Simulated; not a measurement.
# Ni2F4, r2SCAN: a self-consistent calculation at fixed positions

Program: an electronic-structure code (development build), plane waves with its own PAW datasets. The cell is a known structure type with other elements put in, at an estimated volume. It was generated, and needn't be a real material.

## Input

Lengths are in Å, energies in eV and positions fractional. Keys for the starting density, mixing and convergence are left out.

```yaml
crystal:
  lattice:
    - [4.76963454, 0.0, 0.0]
    - [0.0, 4.76963454, 0.0]
    - [0.0, 0.0, 3.13532726]
  atoms:
    - { symbol: Ni, position: [0.0, 0.0, 0.0], spin: 2.0 }
    - { symbol: Ni, position: [0.5, 0.5, 0.5], spin: -2.0 }
    - { symbol: F, position: [0.304, 0.304, 0.0] }
    - { symbol: F, position: [0.696, 0.696, 0.0] }
    - { symbol: F, position: [0.804, 0.196, 0.5] }
    - { symbol: F, position: [0.196, 0.804, 0.5] }
kpoints:
  mp_grid: { grid: [4, 4, 6], shift: [0.5, 0.5, 0.5] }
magnetization:
  spin_polarized: true
scf:
  occupations: { method: gaussian, width: 0.0682 }
hamiltonian:
  pseudopotentials: { kind: paw }
  xc: r2scan
basis:
  ecutwfc: 500
```

## Result

- Free energy: -14931.3985 eV per cell, -2488.5664 eV per atom (its zero depends on the PAW datasets)
- Energy extrapolated to zero smearing: -14931.3985 eV per cell
- Valence electrons: 64
- k-points at the start of the run: 18
- Spin: collinear
- Total spin moment of the cell: about 0.0 μB

Electrons near each atom are the smooth valence density's integral over a sphere (radii in Å: Ni 1.38, F 0.96). The spheres may overlap, only waves up to 11 Å⁻¹ are summed, and the values aren't ionic charges. The spin moments are the program's own, from other spheres that don't overlap.

| Atom | Electrons | Spin moment, μB |
|---|---|---|
| Ni 1 | 17.33 | 1.73 |
| Ni 2 | 17.33 | -1.73 |
| F 3 | 6.76 | -0.03 |
| F 4 | 6.76 | -0.03 |
| F 5 | 6.76 | 0.03 |
| F 6 | 6.76 | 0.03 |

Long-wave Fourier components of the smooth valence density, as its integral over the cell times exp(-iG·r), in electrons:

| h k l | d, Å | Re | Im |
|---|---|---|---|
| 1 1 0 | 3.373 | 30.6 | 0.00 |
| 1 -1 0 | 3.373 | 30.6 | 0.00 |
| 0 1 1 | 2.620 | 18.3 | 0.00 |
| 0 1 -1 | 2.620 | 18.3 | 0.00 |
| 1 0 1 | 2.620 | 18.3 | 0.00 |
| 1 0 -1 | 2.620 | 18.3 | 0.00 |
| 0 2 0 | 2.385 | 9.15 | 0.00 |
| 2 0 0 | 2.385 | 9.15 | 0.00 |
| 1 1 1 | 2.296 | -16.3 | 0.00 |
| 1 1 -1 | 2.296 | -16.3 | 0.00 |
| 1 -1 1 | 2.296 | 16.3 | 0.00 |
| 1 -1 -1 | 2.296 | 16.3 | 0.00 |
| 1 2 0 | 2.133 | 10.1 | 0.00 |
| 1 -2 0 | 2.133 | -10.1 | 0.00 |

This state isn't known to be the ground state.
